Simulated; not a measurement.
# BaH2O5Cu, r2SCAN +U: a self-consistent calculation at fixed positions

Program: an electronic-structure code (development build), plane waves with its own PAW datasets. The cell is a known structure type with other elements put in, then strained and with its atoms displaced. It was generated, and needn't be a real material.

## Input

Lengths are in Å, energies in eV and positions fractional. Keys for the starting density, mixing and convergence are left out.

```yaml
crystal:
  lattice:
    - [3.126297, 4.429886, -0.007009]
    - [3.009659, -4.347355, 0.002717]
    - [0.404483, 0.009595, -3.865337]
  atoms:
    - { symbol: Ba, position: [0.027816, 0.021686, 0.989443], spin: 0.6 }
    - { symbol: H, position: [0.512371, 0.899446, 0.598191], spin: 0.6 }
    - { symbol: H, position: [0.148852, 0.510208, 0.42966], spin: 0.6 }
    - { symbol: O, position: [0.257871, 0.745799, 0.491106], spin: 0.6 }
    - { symbol: O, position: [0.526767, 0.062829, 0.768455], spin: 0.6 }
    - { symbol: O, position: [0.931344, 0.482134, 0.267894], spin: 0.6 }
    - { symbol: O, position: [0.670755, 0.749418, 0.492862], spin: 0.6 }
    - { symbol: O, position: [0.246631, 0.329605, 0.459434], spin: 0.6 }
    - { symbol: Cu, position: [0.566183, 0.390623, 0.546663], spin: 2.0 }
kpoints:
  mp_grid: { grid: [4, 4, 5], shift: [0.0, 0.5, 0.0] }
magnetization:
  spin_polarized: true
scf:
  occupations: { method: gaussian, width: 0.2007 }
  lower_state_search: "off"
hamiltonian:
  pseudopotentials: { kind: paw }
  xc: r2scan
  hubbard:
    projectors: all-electron-ortho-atomic
    sites: [{ species: Cu, l: d, u_eff: 2.14 }]
basis:
  ecutwfc: 500
```

## Result

- Free energy: -15462.0090 eV per cell, -1718.0010 eV per atom (its zero depends on the PAW datasets)
- Valence electrons: 61
- Spin: collinear
- Total spin moment of the cell: about 3.0 μB

Electrons near each atom are the smooth valence density's integral over a sphere (radii in Å: Ba 1.40, H 0.66, O 0.95, Cu 1.40). The spheres may overlap, only waves up to 11 Å⁻¹ are summed, and the values aren't ionic charges. The spin moments are the program's own, from other spheres that don't overlap.

| Atom | Electrons | Spin moment, μB |
|---|---|---|
| Ba 1 | 7.41 | 0.01 |
| H 2 | 0.87 | -0.01 |
| H 3 | 0.84 | -0.01 |
| O 4 | 5.47 | 0.68 |
| O 5 | 5.73 | 0.14 |
| O 6 | 5.47 | 0.55 |
| O 7 | 5.60 | 0.37 |
| O 8 | 5.76 | 0.20 |
| Cu 9 | 19.87 | -0.04 |

Eigenvalues of the Hubbard occupation matrices (spin up; spin down):

- Cu 9 3d: 0.59 0.98 0.99 0.99 0.99; 0.74 0.96 0.96 0.98 0.98

Long-wave Fourier components of the smooth valence density, as its integral over the cell times exp(-iG·r), in electrons:

| h k l | d, Å | Re | Im |
|---|---|---|---|
| 1 0 0 | 5.072 | -12.6 | 2.26 |
| 0 1 0 | 4.948 | -9.89 | -7.68 |
| 1 -1 0 | 4.387 | 6.02 | -11.2 |
| 0 0 1 | 3.865 | -26.0 | 3.25 |
| 1 0 1 | 3.214 | 16.3 | -13.9 |
| 0 1 1 | 3.178 | 21.4 | 9.58 |
| 1 1 0 | 3.050 | 5.40 | 2.89 |
| 1 0 -1 | 2.951 | 19.1 | 10.9 |
| 0 1 -1 | 2.929 | 13.9 | -3.37 |
| 1 -1 1 | 2.903 | -1.72 | 7.87 |
| 1 -1 -1 | 2.897 | -9.54 | 6.03 |
| 2 -1 0 | 2.665 | 2.65 | 13.3 |
| 1 -2 0 | 2.611 | 5.12 | 14.5 |
| 2 0 0 | 2.536 | 7.72 | -12.5 |

This state isn't known to be the ground state.
